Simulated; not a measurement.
# Ag2F4CuCl2Ca2O2, PBEsol: a self-consistent calculation at fixed positions

Program: an electronic-structure code (development build), plane waves with its own PAW datasets. The cell is a stack of two films. It was generated, and needn't be a real material.

## Input

Lengths are in Å, energies in eV and positions fractional. Keys for the starting density, mixing and convergence are left out.

```yaml
crystal:
  lattice:
    - [3.709909, -0.015205, -0.012583]
    - [-0.0178, 4.344132, -0.010194]
    - [-0.044194, -0.030586, 13.060802]
  atoms:
    - { symbol: Ag, position: [0.258737, 0.81846, 0.22776] }
    - { symbol: Ag, position: [0.676048, 0.343206, 0.035927] }
    - { symbol: F, position: [0.281948, 0.109787, 0.33882] }
    - { symbol: F, position: [0.859896, 0.575555, 0.307996] }
    - { symbol: F, position: [0.293009, 0.532174, 0.112922] }
    - { symbol: F, position: [0.780686, 0.039138, 0.138909] }
    - { symbol: Cu, position: [0.518567, 0.47587, 0.786412] }
    - { symbol: Cl, position: [0.01435, 0.956322, 0.434718] }
    - { symbol: Cl, position: [0.531816, 0.517799, 0.583369] }
    - { symbol: Ca, position: [0.953703, 0.945437, 0.675243] }
    - { symbol: Ca, position: [0.02611, 0.940754, 0.917495] }
    - { symbol: O, position: [0.478638, 0.964933, 0.797562] }
    - { symbol: O, position: [0.979632, 0.4727, 0.795381] }
kpoints:
  mp_grid: { grid: [5, 4, 2], shift: [0.5, 0.5, 0.5] }
magnetization:
  spin_polarized: false
scf:
  occupations: { method: fermi_dirac }
  lower_state_search: "off"
hamiltonian:
  pseudopotentials: { kind: paw }
  xc: pbesol
basis:
  ecutwfc: 420
```

## Result

- Free energy: -31663.1042 eV per cell, -2435.6234 eV per atom (its zero depends on the PAW datasets)
- Energy extrapolated to zero smearing: -31663.0218 eV per cell
- Valence electrons: 131
- k-points at the start of the run: 20
- Spin: not polarised

Electrons near each atom are the smooth valence density's integral over a sphere (radii in Å: Ag 1.40, F 0.96, Cu 1.40, Cl 1.28, Ca 1.40, O 0.95). The spheres may overlap, only waves up to 11 Å⁻¹ are summed, and the values aren't ionic charges.

| Atom | Electrons |
|---|---|
| Ag 1 | 18.30 |
| Ag 2 | 18.41 |
| F 3 | 6.69 |
| F 4 | 6.61 |
| F 5 | 6.76 |
| F 6 | 6.70 |
| Cu 7 | 19.24 |
| Cl 8 | 6.24 |
| Cl 9 | 6.18 |
| Ca 10 | 8.44 |
| Ca 11 | 8.49 |
| O 12 | 5.59 |
| O 13 | 5.69 |

Long-wave Fourier components of the smooth valence density, as its integral over the cell times exp(-iG·r), in electrons:

| h k l | d, Å | Re | Im |
|---|---|---|---|
| 0 0 1 | 13.060 | 23.7 | -1.17 |
| 0 0 2 | 6.530 | -28.2 | -1.17 |
| 0 0 3 | 4.354 | -4.46 | -14.9 |
| 0 1 0 | 4.344 | -6.38 | 4.41 |
| 0 1 -1 | 4.128 | -17.9 | 4.20 |
| 0 1 1 | 4.116 | -0.49 | -24.9 |
| 1 0 0 | 3.710 | -7.96 | 0.87 |
| 0 1 -2 | 3.625 | 1.46 | -22.8 |
| 0 1 2 | 3.609 | 1.32 | -17.6 |
| 1 0 -1 | 3.575 | 5.76 | 19.8 |
| 1 0 1 | 3.562 | -22.5 | -1.06 |
| 0 0 4 | 3.265 | 12.0 | -22.3 |
| 1 0 -2 | 3.235 | 0.39 | 13.4 |
| 1 0 2 | 3.216 | 12.0 | 22.0 |

This state isn't known to be the ground state.
